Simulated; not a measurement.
# ScMg2As2, r2SCAN: a self-consistent calculation at fixed positions

Program: an electronic-structure code (development build), plane waves with its own PAW datasets. The cell is a known structure type with other elements put in, then strained and with its atoms displaced. It was generated, and needn't be a real material.

## Input

Lengths are in Å, energies in eV and positions fractional. Keys for the starting density, mixing and convergence are left out.

```yaml
crystal:
  lattice:
    - [2.221132, 3.704584, -0.052184]
    - [-2.214558, 3.700788, -0.112288]
    - [0.098742, -0.156003, 7.157522]
  atoms:
    - { symbol: Sc, position: [0.012726, 0.970986, 0.998946] }
    - { symbol: Mg, position: [0.329842, 0.338719, 0.626623] }
    - { symbol: Mg, position: [0.634281, 0.684463, 0.380883] }
    - { symbol: As, position: [0.369058, 0.342277, 0.23931] }
    - { symbol: As, position: [0.659385, 0.662149, 0.764815] }
kpoints:
  mp_grid: { grid: [5, 5, 3], shift: [0.5, 0.5, 0.5] }
magnetization:
  spin_polarized: false
scf:
  occupations: { method: gaussian, width: 0.2026 }
  lower_state_search: "off"
hamiltonian:
  pseudopotentials: { kind: paw }
  xc: r2scan
basis:
  ecutwfc: 500
```

## Result

- Free energy: -15726.3965 eV per cell, -3145.2793 eV per atom (its zero depends on the PAW datasets)
- Energy extrapolated to zero smearing: -15726.3683 eV per cell
- Valence electrons: 61
- k-points at the start of the run: 38
- Spin: not polarised

Electrons near each atom are the smooth valence density's integral over a sphere (radii in Å: Sc 1.40, Mg 1.40, As 1.40). The spheres may overlap, only waves up to 11 Å⁻¹ are summed, and the values aren't ionic charges.

| Atom | Electrons |
|---|---|
| Sc 1 | 9.26 |
| Mg 2 | 8.94 |
| Mg 3 | 8.98 |
| As 4 | 14.19 |
| As 5 | 14.20 |

Long-wave Fourier components of the smooth valence density, as its integral over the cell times exp(-iG·r), in electrons:

| h k l | d, Å | Re | Im |
|---|---|---|---|
| 0 0 1 | 7.150 | -1.21 | 0.34 |
| 1 0 0 | 3.808 | -15.7 | -0.33 |
| 0 1 0 | 3.799 | -12.4 | 2.05 |
| 1 1 0 | 3.700 | -7.42 | 1.29 |
| 0 0 2 | 3.575 | -14.8 | 0.66 |
| 0 1 -1 | 3.421 | 20.2 | 1.42 |
| 1 0 1 | 3.362 | 3.22 | 2.66 |
| 1 0 -1 | 3.360 | 20.6 | -2.16 |
| 1 1 -1 | 3.347 | -0.15 | 3.46 |
| 0 1 1 | 3.293 | 1.51 | 0.46 |
| 1 1 1 | 3.229 | 21.4 | -1.59 |
| 0 1 -2 | 2.666 | 29.5 | 0.79 |
| 1 1 -2 | 2.630 | -3.01 | -0.82 |
| 1 0 2 | 2.608 | 3.22 | -2.11 |

This state isn't known to be the ground state.
